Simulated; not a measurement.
# Rh4O6, r2SCAN: a self-consistent calculation at fixed positions

Program: an electronic-structure code (development build), plane waves with its own PAW datasets. The cell is disordered. It was generated, and needn't be a real material.

## Input

Lengths are in Å, energies in eV and positions fractional. Keys for the starting density, mixing and convergence are left out.

```yaml
crystal:
  lattice:
    - [4.093168, -0.047101, -0.251618]
    - [0.326109, 5.074011, 1.367871]
    - [-0.20551, -0.912182, 5.151589]
  atoms:
    - { symbol: Rh, position: [0.4508, 0.885759, 0.030511] }
    - { symbol: Rh, position: [0.098132, 0.307415, 0.778619] }
    - { symbol: Rh, position: [0.896408, 0.177314, 0.289726] }
    - { symbol: Rh, position: [0.029111, 0.668045, 0.359778] }
    - { symbol: O, position: [0.968877, 0.77328, 0.83452] }
    - { symbol: O, position: [0.552895, 0.579517, 0.524105] }
    - { symbol: O, position: [0.389466, 0.962707, 0.470926] }
    - { symbol: O, position: [0.613575, 0.370425, 0.933318] }
    - { symbol: O, position: [0.606119, 0.137095, 0.695677] }
    - { symbol: O, position: [0.463101, 0.478112, 0.207793] }
kpoints:
  mp_grid: { grid: [5, 4, 4], shift: [0.0, 0.0, 0.0] }
magnetization:
  spin_polarized: false
scf:
  occupations: { method: cold, width: 0.0463 }
  lower_state_search: "off"
hamiltonian:
  pseudopotentials: { kind: paw }
  xc: r2scan
basis:
  ecutwfc: 500
```

## Result

- Free energy: -29047.4198 eV per cell, -2904.7420 eV per atom (its zero depends on the PAW datasets)
- Energy extrapolated to zero smearing: -29047.4206 eV per cell
- Valence electrons: 104
- k-points at the start of the run: 42
- Spin: not polarised

Electrons near each atom are the smooth valence density's integral over a sphere (radii in Å: Rh 1.40, O 0.95). The spheres may overlap, only waves up to 11 Å⁻¹ are summed, and the values aren't ionic charges.

| Atom | Electrons |
|---|---|
| Rh 1 | 15.90 |
| Rh 2 | 15.91 |
| Rh 3 | 15.97 |
| Rh 4 | 16.00 |
| O 5 | 5.37 |
| O 6 | 5.40 |
| O 7 | 5.42 |
| O 8 | 5.50 |
| O 9 | 5.45 |
| O 10 | 5.46 |

Long-wave Fourier components of the smooth valence density, as its integral over the cell times exp(-iG·r), in electrons:

| h k l | d, Å | Re | Im |
|---|---|---|---|
| 0 1 0 | 5.241 | 0.83 | -3.84 |
| 0 0 1 | 5.190 | 0.59 | -6.92 |
| 1 0 0 | 4.078 | 5.18 | -1.31 |
| 0 1 1 | 3.864 | 16.1 | -2.72 |
| 0 1 -1 | 3.534 | -4.60 | 0.06 |
| 1 0 -1 | 3.376 | -16.2 | 1.25 |
| 1 1 0 | 3.288 | -0.26 | -6.25 |
| 1 -1 0 | 3.153 | -14.3 | 7.10 |
| 1 0 1 | 3.060 | -6.52 | -4.15 |
| 1 -1 -1 | 2.867 | -1.70 | -2.23 |
| 1 1 -1 | 2.810 | -2.94 | 8.15 |
| 1 1 1 | 2.746 | -1.75 | -20.9 |
| 0 2 0 | 2.621 | -11.6 | 0.83 |
| 0 0 2 | 2.595 | -8.33 | 15.4 |

This state isn't known to be the ground state.
